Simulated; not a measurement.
# LuCu5, PBE: a self-consistent calculation at fixed positions

Program: an electronic-structure code (development build), plane waves with its own PAW datasets. The cell is strained, with displaced atoms. It was generated, and needn't be a real material.

## Input

Lengths are in Å, energies in eV and positions fractional. Keys for the starting density, mixing and convergence are left out.

```yaml
crystal:
  lattice:
    - [-0.007938, 3.389918, 3.499261]
    - [3.436407, 0.00496, 3.486363]
    - [3.419231, 3.359843, 0.022137]
  atoms:
    - { symbol: Lu, position: [0.038752, 0.998187, 0.927437] }
    - { symbol: Cu, position: [0.659599, 0.546445, 0.659407] }
    - { symbol: Cu, position: [0.087894, 0.645318, 0.655632] }
    - { symbol: Cu, position: [0.593923, 0.67948, 0.02789] }
    - { symbol: Cu, position: [0.6457, 0.08621, 0.580742] }
    - { symbol: Cu, position: [0.222438, 0.333783, 0.134764] }
kpoints:
  mp_grid: { grid: [5, 5, 5], shift: [0.5, 0.5, 0.0] }
magnetization:
  spin_polarized: false
scf:
  occupations: { method: fermi_dirac }
  lower_state_search: "off"
hamiltonian:
  pseudopotentials: { kind: paw }
  xc: pbe
basis:
  ecutwfc: 420
```

## Result

- Free energy: -47855.8322 eV per cell, -7975.9720 eV per atom (its zero depends on the PAW datasets)
- Energy extrapolated to zero smearing: -47855.7871 eV per cell
- Valence electrons: 120
- k-points at the start of the run: 63
- Spin: not polarised

Electrons near each atom are the smooth valence density's integral over a sphere (radii in Å: Lu 1.40, Cu 1.40). The spheres may overlap, only waves up to 11 Å⁻¹ are summed, and the values aren't ionic charges.

| Atom | Electrons |
|---|---|
| Lu 1 | 23.24 |
| Cu 2 | 19.31 |
| Cu 3 | 19.30 |
| Cu 4 | 19.53 |
| Cu 5 | 19.17 |
| Cu 6 | 18.69 |

Long-wave Fourier components of the smooth valence density, as the integral over the cell of the density times exp(-iG·r), in electrons:

| h k l | d, Å | Re | Im |
|---|---|---|---|
| 1 0 0 | 3.978 | 3.74 | 6.26 |
| 1 1 1 | 3.965 | 0.41 | -9.10 |
| 0 1 0 | 3.958 | -6.84 | 9.97 |
| 0 0 1 | 3.931 | 12.5 | 28.6 |
| 1 1 0 | 3.482 | 2.15 | 1.64 |
| 0 1 1 | 3.432 | -11.0 | 4.09 |
| 1 0 1 | 3.372 | -7.52 | -11.3 |
| 1 2 1 | 2.447 | 31.6 | -14.4 |
| 1 0 -1 | 2.441 | 23.8 | -21.8 |
| 2 1 1 | 2.435 | 23.2 | 17.9 |
| 1 -1 0 | 2.414 | 21.0 | 2.96 |
| 0 1 -1 | 2.410 | 19.7 | 1.60 |
| 1 1 2 | 2.396 | 21.0 | 15.8 |
| 2 2 1 | 2.097 | 33.2 | -23.0 |

This state isn't known to be the ground state.
